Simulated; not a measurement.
# Ag5Y5, r2SCAN: a self-consistent calculation at fixed positions

Program: an electronic-structure code (development build), plane waves with its own PAW datasets. The cell is a slab in vacuum. It was generated, and needn't be a real material.

## Input

Lengths are in Å, energies in eV and positions fractional. Keys for the starting density, mixing and convergence are left out.

```yaml
crystal:
  lattice:
    - [3.711214, 0.0, 0.0]
    - [-0.137803, 3.772512, 0.0]
    - [0.0, 0.0, 32.49570749]
  atoms:
    - { symbol: Ag, position: [0.01587, 0.018812, 0.31809143] }
    - { symbol: Ag, position: [0.056647, 0.985296, 0.43312328] }
    - { symbol: Ag, position: [0.16355, 0.053068, 0.52834477] }
    - { symbol: Ag, position: [0.165345, 0.056529, 0.64179109] }
    - { symbol: Ag, position: [0.220163, 0.05155, 0.73842699] }
    - { symbol: "Y", position: [0.549977, 0.466363, 0.26157301] }
    - { symbol: "Y", position: [0.548101, 0.493176, 0.36986811] }
    - { symbol: "Y", position: [0.608445, 0.523857, 0.46993001] }
    - { symbol: "Y", position: [0.639148, 0.592965, 0.57813606] }
    - { symbol: "Y", position: [0.661037, 0.544558, 0.68865492] }
kpoints:
  mp_grid: { grid: [5, 5, 1], shift: [0.5, 0.5, 0.0] }
magnetization:
  spin_polarized: false
scf:
  occupations: { method: fermi_dirac }
  lower_state_search: "off"
hamiltonian:
  pseudopotentials: { kind: paw }
  xc: r2scan
efield:
  axis: 3
  dipole_correction: true
basis:
  ecutwfc: 500
```

## Result

- Free energy: -57318.5853 eV per cell, -5731.8585 eV per atom (its zero depends on the PAW datasets)
- Energy extrapolated to zero smearing: -57318.4400 eV per cell
- Valence electrons: 150
- k-points at the start of the run: 13
- Spin: not polarised

Electrons near each atom are the smooth valence density's integral over a sphere (radii in Å: Ag 1.40, Y 1.40). The spheres may overlap, only waves up to 11 Å⁻¹ are summed, and the values aren't ionic charges.

| Atom | Electrons |
|---|---|
| Ag 1 | 18.14 |
| Ag 2 | 18.24 |
| Ag 3 | 18.15 |
| Ag 4 | 18.13 |
| Ag 5 | 18.01 |
| Y 6 | 8.69 |
| Y 7 | 8.76 |
| Y 8 | 8.91 |
| Y 9 | 8.75 |
| Y 10 | 8.80 |

Long-wave Fourier components of the smooth valence density, as the integral over the cell of the density times exp(-iG·r), in electrons:

| h k l | d, Å | Re | Im |
|---|---|---|---|
| 0 0 1 | 32.496 | -89.7 | 6.37 |
| 0 0 2 | 16.248 | -7.69 | 0.39 |
| 0 0 3 | 10.832 | 26.4 | -8.52 |
| 0 0 4 | 8.124 | 13.1 | 4.12 |
| 0 0 5 | 6.499 | -23.3 | 1.37 |
| 0 0 6 | 5.416 | -1.61 | 5.81 |
| 0 0 7 | 4.642 | 10.8 | -10.4 |
| 0 0 8 | 4.062 | -3.49 | -7.00 |
| 0 1 0 | 3.772 | 39.3 | -10.1 |
| 0 1 1 | 3.747 | -20.2 | 14.6 |
| 0 1 -1 | 3.747 | -27.6 | -8.22 |
| 1 0 0 | 3.709 | 20.8 | -27.2 |
| 1 0 1 | 3.685 | 3.35 | 11.6 |
| 1 0 -1 | 3.685 | -35.3 | 17.1 |

This state isn't known to be the ground state.
